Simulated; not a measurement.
# K4HgP2, a composed functional: a self-consistent calculation at fixed positions

Program: an electronic-structure code (development build), plane waves with its own PAW datasets. The cell is strained, with displaced atoms. It was generated, and needn't be a real material.

## Input

Lengths are in Å, energies in eV and positions fractional. Keys for the starting density, mixing and convergence are left out.

```yaml
crystal:
  lattice:
    - [2.886029, 4.879294, 0.009196]
    - [-2.772733, 4.813883, 0.031734]
    - [-0.073502, -3.193585, 9.096045]
  atoms:
    - { symbol: K, position: [0.40847, 0.371362, 0.154575] }
    - { symbol: K, position: [0.617449, 0.610889, 0.843936] }
    - { symbol: Hg, position: [0.021034, 0.974835, 0.992279] }
    - { symbol: P, position: [0.071582, 0.110389, 0.258695] }
    - { symbol: P, position: [0.926047, 0.899412, 0.732601] }
    - { symbol: K, position: [0.234607, 0.197944, 0.631822] }
    - { symbol: K, position: [0.802141, 0.787691, 0.36872] }
kpoints:
  mp_grid: { grid: [2, 2, 1], shift: [0, 0, 0] }
magnetization:
  spin_polarized: false
scf:
  occupations: { method: fermi_dirac }
hamiltonian:
  pseudopotentials: { kind: paw }
  xc:
    exchange: pbe
    correlation: pbe
    exx: { coeff: 0.443, omega: 0.25 }
basis:
  ecutwfc: 420
```

## Result

The hybrid ran on the mesh above. Its free energy and density were then corrected to a 4×4×2 mesh, by adding the change that a PBE run showed between the two meshes.

- Free energy: -21492.4799 eV per cell, -3070.3543 eV per atom (its zero depends on the PAW datasets)
- Valence electrons: 66
- k-points at the start of the run: 4
- Spin: not polarised

Electrons near each atom are the smooth valence density's integral over a sphere (radii in Å: K 1.40, Hg 1.40, P 1.39). The spheres may overlap, only waves up to 11 Å⁻¹ are summed, and the values aren't ionic charges.

| Atom | Electrons |
|---|---|
| K 1 | 7.84 |
| K 2 | 7.84 |
| Hg 3 | 18.77 |
| P 4 | 4.38 |
| P 5 | 4.44 |
| K 6 | 7.83 |
| K 7 | 7.84 |

Long-wave Fourier components of the smooth valence density, as its integral over the cell times exp(-iG·r), in electrons:

| h k l | d, Å | Re | Im |
|---|---|---|---|
| 0 0 1 | 9.109 | 16.1 | 0.94 |
| 1 0 0 | 4.855 | 15.1 | -1.58 |
| 0 1 0 | 4.772 | 15.8 | 2.03 |
| 1 1 -1 | 4.764 | 16.1 | -0.62 |
| 1 0 -1 | 4.646 | 7.86 | -1.72 |
| 1 1 0 | 4.579 | 9.56 | 1.11 |
| 0 0 2 | 4.555 | 2.69 | 1.11 |
| 0 1 -1 | 4.544 | 9.92 | 1.08 |
| 1 0 1 | 3.996 | 7.32 | -1.29 |
| 0 1 1 | 3.969 | 5.01 | 2.64 |
| 1 1 -2 | 3.937 | 6.24 | -0.83 |
| 1 0 -2 | 3.668 | 30.3 | -5.22 |
| 1 1 1 | 3.641 | 31.1 | 0.03 |
| 0 1 -2 | 3.602 | 31.2 | 2.26 |

This state isn't known to be the ground state.
